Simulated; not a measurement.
# YSi2Pt2, a composed functional: a self-consistent calculation at fixed positions

Program: an electronic-structure code (development build), plane waves with its own PAW datasets. The cell is strained, with displaced atoms. It was generated, and needn't be a real material.

## Input

Lengths are in Å, energies in eV and positions fractional. Keys for the starting density, mixing and convergence are left out.

```yaml
crystal:
  lattice:
    - [0.0245, 4.06202, 0.040209]
    - [4.011819, 0.0245, 0.032227]
    - [1.980153, 1.99584, -4.766809]
  atoms:
    - { symbol: "Y", position: [0.99534, 0.012681, 0.992699] }
    - { symbol: Si, position: [0.372075, 0.366213, 0.253124] }
    - { symbol: Si, position: [0.61407, 0.63168, 0.757724] }
    - { symbol: Pt, position: [0.761967, 0.241993, 0.483797] }
    - { symbol: Pt, position: [0.26909, 0.748719, 0.501718] }
kpoints:
  mp_grid: { grid: [3, 3, 3], shift: [0, 0, 0] }
magnetization:
  spin_polarized: false
scf:
  occupations: { method: methfessel_paxton, width: 0.0212 }
hamiltonian:
  pseudopotentials: { kind: paw }
  xc: { preset: r2scan0, exx: 0.391 }
basis:
  ecutwfc: 500
```

## Result

The hybrid ran on the mesh above. Its free energy and density were then corrected to a 5×5×4 mesh, by adding the change that an r2SCAN run showed between the two meshes.

- Free energy: -30204.9325 eV per cell, -6040.9865 eV per atom (its zero depends on the PAW datasets)
- Valence electrons: 55
- k-points at the start of the run: 14
- Spin: not polarised

Electrons near each atom are the smooth valence density's integral over a sphere (radii in Å: Y 1.40, Si 1.40, Pt 1.40). The spheres may overlap, only waves up to 11 Å⁻¹ are summed, and the values aren't ionic charges.

| Atom | Electrons |
|---|---|
| Y 1 | 8.86 |
| Si 2 | 4.31 |
| Si 3 | 4.15 |
| Pt 4 | 17.61 |
| Pt 5 | 17.62 |

Long-wave Fourier components of the smooth valence density, as its integral over the cell times exp(-iG·r), in electrons:

| h k l | d, Å | Re | Im |
|---|---|---|---|
| 0 0 1 | 4.802 | -21.3 | -0.98 |
| 1 0 0 | 3.767 | 3.37 | 0.14 |
| 0 1 0 | 3.722 | 4.66 | -0.52 |
| 1 0 1 | 3.714 | 6.05 | 0.36 |
| 0 1 1 | 3.681 | 1.82 | -0.30 |
| 1 1 1 | 2.871 | -14.1 | 0.50 |
| 1 -1 0 | 2.837 | -14.0 | 3.26 |
| 1 0 -1 | 2.538 | 4.29 | 0.09 |
| 0 1 -1 | 2.522 | 5.54 | -0.51 |
| 1 1 0 | 2.492 | 21.8 | -1.42 |
| 1 0 2 | 2.490 | 2.31 | 0.51 |
| 0 1 2 | 2.483 | 7.01 | 0.29 |
| 1 -1 -1 | 2.445 | 21.1 | -2.75 |
| 1 -1 1 | 2.440 | 21.1 | -0.83 |

This state isn't known to be the ground state.
